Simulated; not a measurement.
# Hf2LiN2, a composed functional: a self-consistent calculation at fixed positions

Program: an electronic-structure code (development build), plane waves with its own PAW datasets. The cell is a known structure type with other elements put in, then strained and with its atoms displaced. It was generated, and needn't be a real material.

## Input

Lengths are in Å, energies in eV and positions fractional. Keys for the starting density, mixing and convergence are left out.

```yaml
crystal:
  lattice:
    - [0.002409, 3.433547, -0.002048]
    - [3.3925, 0.002409, -0.018662]
    - [1.727116, 1.721233, -5.428397]
  atoms:
    - { symbol: Hf, position: [0.309423, 0.3472, 0.313134] }
    - { symbol: Hf, position: [0.649497, 0.62503, 0.686421] }
    - { symbol: Li, position: [0.03148, 0.028598, 0.98304] }
    - { symbol: "N", position: [0.263323, 0.744201, 0.517927] }
    - { symbol: "N", position: [0.760224, 0.274827, 0.487007] }
kpoints:
  mp_grid: { grid: [4, 4, 2], shift: [0, 0, 0] }
magnetization:
  spin_polarized: false
scf:
  occupations: { method: fermi_dirac }
hamiltonian:
  pseudopotentials: { kind: paw }
  xc: { exchange: pbe, correlation: pbe, exx: { coeff: 0.291 } }
basis:
  ecutwfc: 420
```

## Result

The hybrid ran on the mesh above. Its free energy and density were then corrected to a 6×6×4 mesh, by adding the change that a PBE run showed between the two meshes.

- Free energy: -32412.7316 eV per cell, -6482.5463 eV per atom (its zero depends on the PAW datasets)
- Valence electrons: 65
- k-points at the start of the run: 20
- Spin: not polarised

Electrons near each atom are the smooth valence density's integral over a sphere (radii in Å: Hf 1.40, Li 1.40, N 1.02). The spheres may overlap, only waves up to 11 Å⁻¹ are summed, and the values aren't ionic charges.

| Atom | Electrons |
|---|---|
| Hf 1 | 24.92 |
| Hf 2 | 25.09 |
| Li 3 | 2.94 |
| N 4 | 5.48 |
| N 5 | 5.55 |

Long-wave Fourier components of the smooth valence density, as its integral over the cell times exp(-iG·r), in electrons:

| h k l | d, Å | Re | Im |
|---|---|---|---|
| 0 0 1 | 5.418 | -23.9 | 0.38 |
| 1 0 1 | 3.274 | -19.9 | -3.24 |
| 1 0 0 | 3.272 | -15.7 | -2.65 |
| 0 1 1 | 3.248 | -14.8 | -1.64 |
| 0 1 0 | 3.227 | -22.2 | -2.34 |
| 0 0 2 | 2.709 | -14.1 | 0.10 |
| 1 0 2 | 2.490 | 29.4 | 3.96 |
| 1 0 -1 | 2.487 | 30.9 | 3.34 |
| 0 1 2 | 2.486 | 32.4 | 2.69 |
| 0 1 -1 | 2.459 | 31.4 | 1.95 |
| 1 1 1 | 2.415 | 24.6 | 6.85 |
| 1 -1 0 | 2.412 | 24.7 | 1.26 |
| 1 1 2 | 2.213 | -4.43 | -3.56 |
| 1 -1 -1 | 2.209 | -8.54 | -0.81 |

This state isn't known to be the ground state.
